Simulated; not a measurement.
# H2Si2Ga2Ca2, r2SCAN: a self-consistent calculation at fixed positions

Program: an electronic-structure code (development build), plane waves with its own PAW datasets. The cell is strained, with displaced atoms. It was generated, and needn't be a real material.

## Input

Lengths are in Å, energies in eV and positions fractional. Keys for the starting density, mixing and convergence are left out.

```yaml
crystal:
  lattice:
    - [6.061379, 3.552341, -0.169962]
    - [-2.014287, 3.541649, -0.056396]
    - [-0.066106, -0.113978, 4.821372]
  atoms:
    - { symbol: H, position: [0.334874, 0.012349, 0.917586] }
    - { symbol: H, position: [0.830292, 0.501001, 0.914023] }
    - { symbol: Si, position: [0.160601, 0.496408, 0.432181] }
    - { symbol: Si, position: [0.659953, 0.008282, 0.461479] }
    - { symbol: Ga, position: [0.329646, 0.989301, 0.549269] }
    - { symbol: Ga, position: [0.831895, 0.504231, 0.565161] }
    - { symbol: Ca, position: [0.994314, 0.012231, 0.008301] }
    - { symbol: Ca, position: [0.502144, 0.512707, 0.000154] }
kpoints:
  mp_grid: { grid: [3, 5, 4], shift: [0.0, 0.0, 0.0] }
magnetization:
  spin_polarized: false
scf:
  occupations: { method: fermi_dirac }
  lower_state_search: "off"
hamiltonian:
  pseudopotentials: { kind: paw }
  xc: r2scan
basis:
  ecutwfc: 500
```

## Result

- Free energy: -12537.4586 eV per cell, -1567.1823 eV per atom (its zero depends on the PAW datasets)
- Energy extrapolated to zero smearing: -12537.4568 eV per cell
- Valence electrons: 56
- k-points at the start of the run: 31
- Spin: not polarised

Electrons near each atom are the smooth valence density's integral over a sphere (radii in Å: H 0.66, Si 1.40, Ga 1.40, Ca 1.40). The spheres may overlap, only waves up to 11 Å⁻¹ are summed, and the values aren't ionic charges.

| Atom | Electrons |
|---|---|
| H 1 | 0.68 |
| H 2 | 0.70 |
| Si 3 | 3.42 |
| Si 4 | 3.43 |
| Ga 5 | 12.36 |
| Ga 6 | 12.40 |
| Ca 7 | 8.41 |
| Ca 8 | 8.40 |

Long-wave Fourier components of the smooth valence density, as its integral over the cell times exp(-iG·r), in electrons:

| h k l | d, Å | Re | Im |
|---|---|---|---|
| 1 0 0 | 7.019 | 0.11 | 0.35 |
| 0 0 1 | 4.816 | -8.76 | 6.56 |
| 0 1 0 | 4.073 | -0.01 | 0.79 |
| 1 0 -1 | 4.062 | 1.24 | 0.66 |
| 1 0 1 | 3.886 | -1.01 | 0.58 |
| 1 1 0 | 3.541 | 0.63 | -16.8 |
| 2 0 0 | 3.510 | -0.13 | 15.4 |
| 1 -1 0 | 3.505 | -0.03 | -14.5 |
| 0 1 -1 | 3.152 | -0.07 | 0.21 |
| 0 1 1 | 3.069 | -0.69 | -1.74 |
| 1 1 -1 | 2.920 | 12.3 | 14.7 |
| 2 0 -1 | 2.903 | 26.4 | -7.56 |
| 1 -1 -1 | 2.834 | 12.7 | 16.0 |
| 1 -1 1 | 2.833 | 25.8 | 9.34 |

This state isn't known to be the ground state.
